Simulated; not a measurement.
# CaCuO2, PBE: a self-consistent calculation at fixed positions

Program: an electronic-structure code (development build), plane waves with its own PAW datasets. The cell is strained, with displaced atoms. It was generated, and needn't be a real material.

## Input

Lengths are in Å, energies in eV and positions fractional. Keys for the starting density, mixing and convergence are left out.

```yaml
crystal:
  lattice:
    - [3.930575, 0.135607, -0.011424]
    - [0.135607, 3.820813, 0.091118]
    - [-0.009413, 0.075078, 3.09766]
  atoms:
    - { symbol: Ca, position: [0.503759, 0.500017, 0.512299] }
    - { symbol: Cu, position: [0.007653, 0.974231, 0.032139] }
    - { symbol: O, position: [0.997534, 0.485399, 0.007454] }
    - { symbol: O, position: [0.503314, 0.995099, 0.998757] }
kpoints:
  mp_grid: { grid: [5, 5, 6], shift: [0.5, 0.5, 0.5] }
magnetization:
  spin_polarized: true
  magnetic_field: -6.5
scf:
  occupations: { method: fermi_dirac }
hamiltonian:
  pseudopotentials: { kind: paw }
  xc: pbe
basis:
  ecutwfc: 420
```

## Result

- Free energy: -9578.8318 eV per cell, -2394.7080 eV per atom (its zero depends on the PAW datasets)
- Energy extrapolated to zero smearing: -9578.8092 eV per cell
- Valence electrons: 41
- k-points at the start of the run: 75
- Spin: collinear, with every site's spin moment under 0.01 μB

Electrons near each atom are the smooth valence density's integral over a sphere (radii in Å: Ca 1.40, Cu 1.40, O 0.95). The spheres may overlap, only waves up to 11 Å⁻¹ are summed, and the values aren't ionic charges.

| Atom | Electrons |
|---|---|
| Ca 1 | 8.64 |
| Cu 2 | 19.19 |
| O 3 | 5.69 |
| O 4 | 5.67 |

Long-wave Fourier components of the smooth valence density, as its integral over the cell times exp(-iG·r), in electrons:

| h k l | d, Å | Re | Im |
|---|---|---|---|
| 1 0 0 | 3.923 | 9.05 | -0.42 |
| 0 1 0 | 3.811 | 8.86 | 2.24 |
| 0 0 1 | 3.095 | 17.7 | -2.67 |
| 1 1 0 | 2.835 | 10.7 | 0.96 |
| 1 -1 0 | 2.642 | 10.1 | -2.44 |
| 0 1 1 | 2.461 | 17.7 | -0.91 |
| 1 0 -1 | 2.440 | 17.4 | 2.59 |
| 1 0 1 | 2.420 | 17.1 | -3.73 |
| 0 1 -1 | 2.347 | 16.3 | 4.45 |
| 1 1 1 | 2.122 | 1.46 | -0.91 |
| 1 1 -1 | 2.060 | 1.12 | 2.94 |
| 1 -1 -1 | 2.050 | 1.66 | -0.02 |
| 1 -1 1 | 1.972 | 0.96 | -3.67 |
| 2 0 0 | 1.962 | 20.5 | -1.28 |

This state isn't known to be the ground state.
